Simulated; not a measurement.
# Sn2Al2Sr3, PBE: a self-consistent calculation at fixed positions

Program: an electronic-structure code (development build), plane waves with its own PAW datasets. The cell is strained, with displaced atoms. It was generated, and needn't be a real material.

## Input

Lengths are in Å, energies in eV and positions fractional. Keys for the starting density, mixing and convergence are left out.

```yaml
crystal:
  lattice:
    - [-0.057585, 0.054217, 4.938943]
    - [4.501877, -0.041437, -0.052006]
    - [2.18788, 9.787941, -2.386936]
  atoms:
    - { symbol: Sn, position: [0.341974, 0.626051, 0.700596] }
    - { symbol: Sn, position: [0.666024, 0.32539, 0.278373] }
    - { symbol: Al, position: [0.431142, 0.07351, 0.883658] }
    - { symbol: Al, position: [0.552771, 0.941445, 0.137848] }
    - { symbol: Sr, position: [0.005294, 0.532626, 0.004575] }
    - { symbol: Sr, position: [0.166326, 0.823935, 0.365291] }
    - { symbol: Sr, position: [0.819335, 0.167408, 0.623729] }
kpoints:
  mp_grid: { grid: [4, 4, 2], shift: [0.5, 0.0, 0.5] }
magnetization:
  spin_polarized: false
scf:
  occupations: { method: fermi_dirac }
  lower_state_search: "off"
hamiltonian:
  pseudopotentials: { kind: paw }
  xc: pbe
basis:
  ecutwfc: 420
```

## Result

- Free energy: -23759.0905 eV per cell, -3394.1558 eV per atom (its zero depends on the PAW datasets)
- Energy extrapolated to zero smearing: -23759.0477 eV per cell
- Valence electrons: 64
- k-points at the start of the run: 16
- Spin: not polarised

Electrons near each atom are the smooth valence density's integral over a sphere (radii in Å: Sn 1.40, Al 1.40, Sr 1.40). The spheres may overlap, only waves up to 11 Å⁻¹ are summed, and the values aren't ionic charges.

| Atom | Electrons |
|---|---|
| Sn 1 | 12.32 |
| Sn 2 | 12.44 |
| Al 3 | 1.98 |
| Al 4 | 2.17 |
| Sr 5 | 8.00 |
| Sr 6 | 8.06 |
| Sr 7 | 8.03 |

Long-wave Fourier components of the smooth valence density, as its integral over the cell times exp(-iG·r), in electrons:

| h k l | d, Å | Re | Im |
|---|---|---|---|
| 0 0 1 | 9.833 | -6.13 | -1.35 |
| 0 0 2 | 4.916 | -13.5 | -3.08 |
| 1 0 0 | 4.813 | -1.24 | 0.20 |
| 1 0 -1 | 4.764 | -6.86 | 1.07 |
| 0 1 0 | 4.404 | -9.93 | -0.52 |
| 0 1 1 | 4.370 | -13.0 | -1.52 |
| 1 0 1 | 3.985 | 12.7 | -0.50 |
| 1 0 -2 | 3.903 | 11.3 | -2.45 |
| 0 1 -1 | 3.742 | 2.05 | 2.69 |
| 0 1 2 | 3.679 | 1.70 | 5.19 |
| 1 -1 -1 | 3.365 | 20.9 | -5.77 |
| 1 1 0 | 3.289 | 21.3 | 4.14 |
| 0 0 3 | 3.278 | 23.5 | 2.88 |
| 1 -1 0 | 3.211 | -18.0 | 0.14 |

This state isn't known to be the ground state.
